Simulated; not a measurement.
# Ca3Li3Pb3, HSE06: a self-consistent calculation at fixed positions

Program: an electronic-structure code (development build), plane waves with its own PAW datasets. The cell is strained, with displaced atoms. It was generated, and needn't be a real material.

## Input

Lengths are in Å, energies in eV and positions fractional. Keys for the starting density, mixing and convergence are left out.

```yaml
crystal:
  lattice:
    - [2.497631, 4.267119, 0.047951]
    - [-2.509559, 4.274005, 0.089946]
    - [-0.093559, 0.177369, 11.053881]
  atoms:
    - { symbol: Ca, position: [0.976908, 0.044868, 0.333281] }
    - { symbol: Ca, position: [0.065249, 0.879967, 0.676228] }
    - { symbol: Ca, position: [0.971868, 0.975538, 0.990871] }
    - { symbol: Li, position: [0.629576, 0.765023, 0.231751] }
    - { symbol: Li, position: [0.641105, 0.620851, 0.815644] }
    - { symbol: Li, position: [0.352782, 0.369429, 0.52169] }
    - { symbol: Pb, position: [0.354429, 0.295255, 0.177658] }
    - { symbol: Pb, position: [0.299018, 0.335094, 0.851902] }
    - { symbol: Pb, position: [0.679537, 0.653384, 0.505345] }
kpoints:
  mp_grid: { grid: [3, 3, 1], shift: [0, 0, 0] }
magnetization:
  spin_polarized: false
scf:
  occupations: { method: fermi_dirac }
hamiltonian:
  pseudopotentials: { kind: paw }
  xc: hse06
basis:
  ecutwfc: 420
```

## Result

The hybrid ran on the mesh above. Its free energy and density were then corrected to a 4×4×2 mesh, by adding the change that a PBE run showed between the two meshes.

- Free energy: -41800.7076 eV per cell, -4644.5231 eV per atom (its zero depends on the PAW datasets)
- Valence electrons: 81
- k-points at the start of the run: 5
- Spin: not polarised

Electrons near each atom are the smooth valence density's integral over a sphere (radii in Å: Ca 1.40, Li 1.40, Pb 1.40). The spheres may overlap, only waves up to 11 Å⁻¹ are summed, and the values aren't ionic charges.

| Atom | Electrons |
|---|---|
| Ca 1 | 8.39 |
| Ca 2 | 8.41 |
| Ca 3 | 8.35 |
| Li 4 | 2.88 |
| Li 5 | 2.69 |
| Li 6 | 2.69 |
| Pb 7 | 12.14 |
| Pb 8 | 12.18 |
| Pb 9 | 12.17 |

Long-wave Fourier components of the smooth valence density, as its integral over the cell times exp(-iG·r), in electrons:

| h k l | d, Å | Re | Im |
|---|---|---|---|
| 0 0 1 | 11.048 | -0.39 | 0.13 |
| 0 0 2 | 5.524 | -1.45 | 3.22 |
| 0 1 0 | 4.323 | 2.28 | -3.96 |
| 1 0 0 | 4.314 | 2.64 | -7.49 |
| 1 1 0 | 4.269 | 0.37 | 9.20 |
| 0 1 1 | 4.069 | -3.37 | -19.3 |
| 1 1 1 | 4.026 | -2.36 | 16.3 |
| 1 0 1 | 4.021 | 4.63 | -10.3 |
| 1 0 -1 | 4.016 | -2.81 | -16.2 |
| 0 1 -1 | 3.985 | 10.3 | -10.3 |
| 1 1 -1 | 3.940 | -0.09 | 13.0 |
| 0 0 3 | 3.683 | -12.1 | 8.00 |
| 0 1 2 | 3.457 | 2.61 | 8.77 |
| 1 1 2 | 3.432 | 3.72 | -7.45 |

This state isn't known to be the ground state.
